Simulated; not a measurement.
# Os4Hf4, PBE: a self-consistent calculation at fixed positions

Program: an electronic-structure code (development build), plane waves with its own PAW datasets. The cell is a slab in vacuum. It was generated, and needn't be a real material.

## Input

Lengths are in Å, energies in eV and positions fractional. Keys for the starting density, mixing and convergence are left out.

```yaml
crystal:
  lattice:
    - [3.346615, 0.0, 0.0]
    - [0.043281, 3.324352, 0.0]
    - [0.0, 0.0, 22.196302]
  atoms:
    - { symbol: Os, position: [0.522386, 0.511015, 0.038574] }
    - { symbol: Os, position: [0.500328, 0.518556, 0.186733] }
    - { symbol: Os, position: [0.490988, 0.585273, 0.338033] }
    - { symbol: Os, position: [0.509458, 0.549024, 0.488224] }
    - { symbol: Hf, position: [0.988706, 0.980539, 0.114134] }
    - { symbol: Hf, position: [0.992141, 0.030674, 0.265881] }
    - { symbol: Hf, position: [0.981418, 0.03824, 0.416684] }
    - { symbol: Hf, position: [0.008867, 0.040983, 0.567779] }
kpoints:
  mp_grid: { grid: [5, 5, 1], shift: [0.5, 0.5, 0.0] }
magnetization:
  spin_polarized: false
scf:
  occupations: { method: fermi_dirac }
  lower_state_search: "off"
hamiltonian:
  pseudopotentials: { kind: paw }
  xc: pbe
basis:
  ecutwfc: 420
```

## Result

- Free energy: -108422.9518 eV per cell, -13552.8690 eV per atom (its zero depends on the PAW datasets)
- Energy extrapolated to zero smearing: -108422.8495 eV per cell
- Valence electrons: 168
- k-points at the start of the run: 13
- Spin: not polarised

Electrons near each atom are the smooth valence density's integral over a sphere (radii in Å: Os 1.40, Hf 1.40). The spheres may overlap, only waves up to 11 Å⁻¹ are summed, and the values aren't ionic charges.

| Atom | Electrons |
|---|---|
| Os 1 | 14.49 |
| Os 2 | 14.76 |
| Os 3 | 14.78 |
| Os 4 | 14.75 |
| Hf 5 | 24.05 |
| Hf 6 | 24.04 |
| Hf 7 | 24.06 |
| Hf 8 | 23.79 |

Long-wave Fourier components of the smooth valence density, as its integral over the cell times exp(-iG·r), in electrons:

| h k l | d, Å | Re | Im |
|---|---|---|---|
| 0 0 1 | 22.196 | -31.5 | -77.8 |
| 0 0 2 | 11.098 | 19.0 | -19.1 |
| 0 0 3 | 7.399 | -15.4 | -7.03 |
| 0 0 4 | 5.549 | -3.05 | -22.3 |
| 0 0 5 | 4.439 | -0.37 | -1.69 |
| 0 0 6 | 3.699 | -30.2 | 2.30 |
| 1 0 0 | 3.346 | 33.8 | 4.86 |
| 0 1 0 | 3.324 | 34.3 | -0.27 |
| 1 0 1 | 3.309 | -15.4 | -10.3 |
| 1 0 -1 | 3.309 | -21.8 | 12.3 |
| 0 1 1 | 3.288 | -15.5 | -6.74 |
| 0 1 -1 | 3.288 | -22.5 | 17.7 |
| 1 0 2 | 3.204 | -1.58 | -9.11 |
| 1 0 -2 | 3.204 | -0.78 | 12.5 |

This state isn't known to be the ground state.
